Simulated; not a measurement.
# Pd6S4K2, r2SCAN: a self-consistent calculation at fixed positions

Program: an electronic-structure code (development build), plane waves with its own PAW datasets. The cell is a known structure type with other elements put in, then strained and with its atoms displaced. It was generated, and needn't be a real material.

## Input

Lengths are in Å, energies in eV and positions fractional. Keys for the starting density, mixing and convergence are left out.

```yaml
crystal:
  lattice:
    - [-0.026875, 4.192786, -0.08588]
    - [7.764507, -2.1467, 0.091582]
    - [3.374176, 0.141083, -7.297051]
  atoms:
    - { symbol: Pd, position: [0.080703, 0.126463, 0.581632] }
    - { symbol: Pd, position: [0.937304, 0.885883, 0.3999] }
    - { symbol: S, position: [0.182235, 0.388859, 0.317993] }
    - { symbol: S, position: [0.823275, 0.613662, 0.672336] }
    - { symbol: Pd, position: [0.685737, 0.372104, 0.570228] }
    - { symbol: Pd, position: [0.312405, 0.635123, 0.428231] }
    - { symbol: K, position: [0.110902, 0.272038, 0.960601] }
    - { symbol: K, position: [0.879564, 0.748308, 0.035365] }
    - { symbol: Pd, position: [0.597545, 0.188774, 0.360952] }
    - { symbol: Pd, position: [0.408125, 0.825587, 0.629242] }
    - { symbol: S, position: [0.523381, 0.035405, 0.752997] }
    - { symbol: S, position: [0.476861, 0.95686, 0.234632] }
kpoints:
  mp_grid: { grid: [5, 3, 3], shift: [0.0, 0.0, 0.0] }
magnetization:
  spin_polarized: false
scf:
  occupations: { method: methfessel_paxton, width: 0.1551 }
  lower_state_search: "off"
hamiltonian:
  pseudopotentials: { kind: paw }
  xc: r2scan
basis:
  ecutwfc: 500
```

## Result

- Free energy: -48627.6980 eV per cell, -4052.3082 eV per atom (its zero depends on the PAW datasets)
- Energy extrapolated to zero smearing: -48627.6937 eV per cell
- Valence electrons: 150
- k-points at the start of the run: 23
- Spin: not polarised

Electrons near each atom are the smooth valence density's integral over a sphere (radii in Å: Pd 1.40, S 1.32, K 1.40). The spheres may overlap, only waves up to 11 Å⁻¹ are summed, and the values aren't ionic charges.

| Atom | Electrons |
|---|---|
| Pd 1 | 17.59 |
| Pd 2 | 17.53 |
| S 3 | 5.47 |
| S 4 | 5.45 |
| Pd 5 | 17.43 |
| Pd 6 | 17.44 |
| K 7 | 7.83 |
| K 8 | 7.83 |
| Pd 9 | 17.45 |
| Pd 10 | 17.52 |
| S 11 | 5.57 |
| S 12 | 5.52 |

Long-wave Fourier components of the smooth valence density, as its integral over the cell times exp(-iG·r), in electrons:

| h k l | d, Å | Re | Im |
|---|---|---|---|
| 0 0 1 | 7.313 | -68.6 | -2.38 |
| 0 1 0 | 7.053 | 16.4 | -0.66 |
| 0 1 1 | 6.633 | -5.75 | -0.24 |
| 0 1 -1 | 4.269 | -6.17 | 1.68 |
| 1 -1 0 | 4.049 | -6.91 | -0.58 |
| 0 1 2 | 3.992 | -7.72 | -0.45 |
| 1 0 0 | 3.984 | -3.79 | -0.83 |
| 0 2 1 | 3.865 | -2.28 | 2.17 |
| 1 0 1 | 3.756 | 12.7 | 0.60 |
| 1 -1 -1 | 3.665 | 9.16 | 2.29 |
| 0 0 2 | 3.657 | 23.9 | 0.73 |
| 0 2 0 | 3.527 | -21.9 | 3.24 |
| 1 -1 1 | 3.431 | 8.99 | 0.53 |
| 0 2 2 | 3.317 | -3.55 | -1.89 |

This state isn't known to be the ground state.
